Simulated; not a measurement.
# RbZn4P3, a composed functional: a self-consistent calculation at fixed positions

Program: an electronic-structure code (development build), plane waves with its own PAW datasets. The cell is strained, with displaced atoms. It was generated, and needn't be a real material.

## Input

Lengths are in Å, energies in eV and positions fractional. Keys for the starting density, mixing and convergence are left out.

```yaml
crystal:
  lattice:
    - [3.997545, -0.021829, 0.086849]
    - [-0.021829, 4.052704, 0.026498]
    - [0.215427, 0.065729, 10.065966]
  atoms:
    - { symbol: Rb, position: [0.974573, 0.982957, 0.506017] }
    - { symbol: Zn, position: [0.008578, 0.505261, 0.168857] }
    - { symbol: Zn, position: [0.49835, 0.957188, 0.146294] }
    - { symbol: Zn, position: [0.016636, 0.506766, 0.840392] }
    - { symbol: Zn, position: [0.486869, 0.979959, 0.835921] }
    - { symbol: P, position: [0.537745, 0.497088, 0.288382] }
    - { symbol: P, position: [0.503474, 0.534714, 0.709891] }
    - { symbol: P, position: [0.006439, 0.033096, 0.001882] }
kpoints:
  mp_grid: { grid: [5, 5, 2], shift: [0.0, 0.0, 0.0] }
magnetization:
  spin_polarized: false
scf:
  occupations: { method: gaussian, width: 0.0224 }
  lower_state_search: "off"
hamiltonian:
  pseudopotentials: { kind: paw }
  xc:
    exchange: { pbe: { weight: 1.0, kappa: 0.498, mu: 0.2552 } }
    correlation: pbesol
basis:
  ecutwfc: 420
```

## Result

- Free energy: -18895.5512 eV per cell, -2361.9439 eV per atom (its zero depends on the PAW datasets)
- Energy extrapolated to zero smearing: -18895.5512 eV per cell
- Valence electrons: 72
- k-points at the start of the run: 26
- Spin: not polarised

Electrons near each atom are the smooth valence density's integral over a sphere (radii in Å: Rb 1.40, Zn 1.40, P 1.39). The spheres may overlap, only waves up to 11 Å⁻¹ are summed, and the values aren't ionic charges.

| Atom | Electrons |
|---|---|
| Rb 1 | 7.45 |
| Zn 2 | 11.47 |
| Zn 3 | 11.39 |
| Zn 4 | 11.40 |
| Zn 5 | 11.42 |
| P 6 | 4.65 |
| P 7 | 4.68 |
| P 8 | 4.68 |

Long-wave Fourier components of the smooth valence density, as its integral over the cell times exp(-iG·r), in electrons:

| h k l | d, Å | Re | Im |
|---|---|---|---|
| 0 0 1 | 10.058 | 18.8 | 0.61 |
| 0 0 2 | 5.029 | -13.7 | -0.93 |
| 0 1 0 | 4.052 | 2.11 | 5.12 |
| 1 0 0 | 3.995 | 2.50 | -0.88 |
| 0 1 1 | 3.776 | -0.41 | 2.49 |
| 1 0 1 | 3.769 | -0.60 | -3.11 |
| 0 1 -1 | 3.741 | -0.92 | -0.09 |
| 1 0 -1 | 3.659 | -3.60 | -1.56 |
| 0 0 3 | 3.353 | -34.3 | -0.85 |
| 1 0 2 | 3.196 | 9.17 | 2.02 |
| 0 1 2 | 3.176 | 13.4 | -3.08 |
| 0 1 -2 | 3.135 | 10.3 | -0.43 |
| 1 0 -2 | 3.064 | 6.81 | 0.25 |
| 1 -1 0 | 2.861 | -23.7 | 3.55 |

This state isn't known to be the ground state.
